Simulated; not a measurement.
# WB2, PBE with spin-orbit coupling: a self-consistent calculation at fixed positions

Program: an electronic-structure code (development build), plane waves with its own PAW datasets. The cell is a known structure type with other elements put in, then strained and with its atoms displaced. It was generated, and needn't be a real material.

## Input

Lengths are in Å, energies in eV and positions fractional. Keys for the starting density, mixing and convergence are left out.

```yaml
crystal:
  lattice:
    - [2.461955, 0.004416, 0.005576]
    - [-1.227153, 2.135167, -0.006429]
    - [0.008333, -1.433119, 4.913376]
  atoms:
    - { symbol: W, position: [0.999231, 0.028915, 0.004626], spin: 1, spin_axis: [0.00163, -0.28001, 0.96] }
    - { symbol: B, position: [0.217899, 0.517757, 0.736214] }
    - { symbol: B, position: [0.438634, 0.871154, 0.278826] }
kpoints:
  mp_grid: { grid: [8, 9, 4], shift: [0.0, 0.5, 0.0] }
magnetization:
  noncollinear: true
  spin_orbit: true
scf:
  occupations: { method: fermi_dirac }
hamiltonian:
  pseudopotentials: { kind: paw_fr }
  xc: pbe
basis:
  ecutwfc: 420
```

## Result

- Free energy: -10711.6622 eV per cell, -3570.5541 eV per atom (its zero depends on the PAW datasets)
- Energy extrapolated to zero smearing: -10711.6557 eV per cell
- Valence electrons: 20
- k-points at the start of the run: 288
- Spin: spinor wavefunctions, with every site's spin moment under 0.01 μB

Electrons near each atom are the smooth valence density's integral over a sphere (radii in Å: W 1.40, B 1.15). The spheres may overlap, only waves up to 11 Å⁻¹ are summed, and the values aren't ionic charges.

| Atom | Electrons |
|---|---|
| W 1 | 15.16 |
| B 2 | 3.60 |
| B 3 | 3.48 |

Long-wave Fourier components of the smooth valence density, as its integral over the cell times exp(-iG·r), in electrons:

| h k l | d, Å | Re | Im |
|---|---|---|---|
| 0 0 1 | 4.911 | 10.4 | -0.28 |
| 0 0 2 | 2.455 | 3.81 | -0.16 |
| 0 1 -1 | 2.116 | 4.05 | 0.27 |
| 1 0 0 | 2.115 | 4.06 | -0.83 |
| 1 -1 0 | 2.107 | 3.64 | 1.66 |
| 1 0 -1 | 2.051 | 3.87 | -0.49 |
| 0 1 0 | 2.051 | 3.90 | -0.19 |
| 1 -1 1 | 2.049 | 3.88 | 0.98 |
| 0 1 -2 | 1.851 | 3.41 | -0.67 |
| 1 0 1 | 1.850 | 3.50 | 0.23 |
| 1 -1 -1 | 1.839 | 3.27 | 0.60 |
| 1 -1 2 | 1.731 | 3.05 | 0.00 |
| 1 0 -2 | 1.728 | 2.88 | 0.47 |
| 0 1 1 | 1.727 | 2.81 | -0.93 |

This state isn't known to be the ground state.
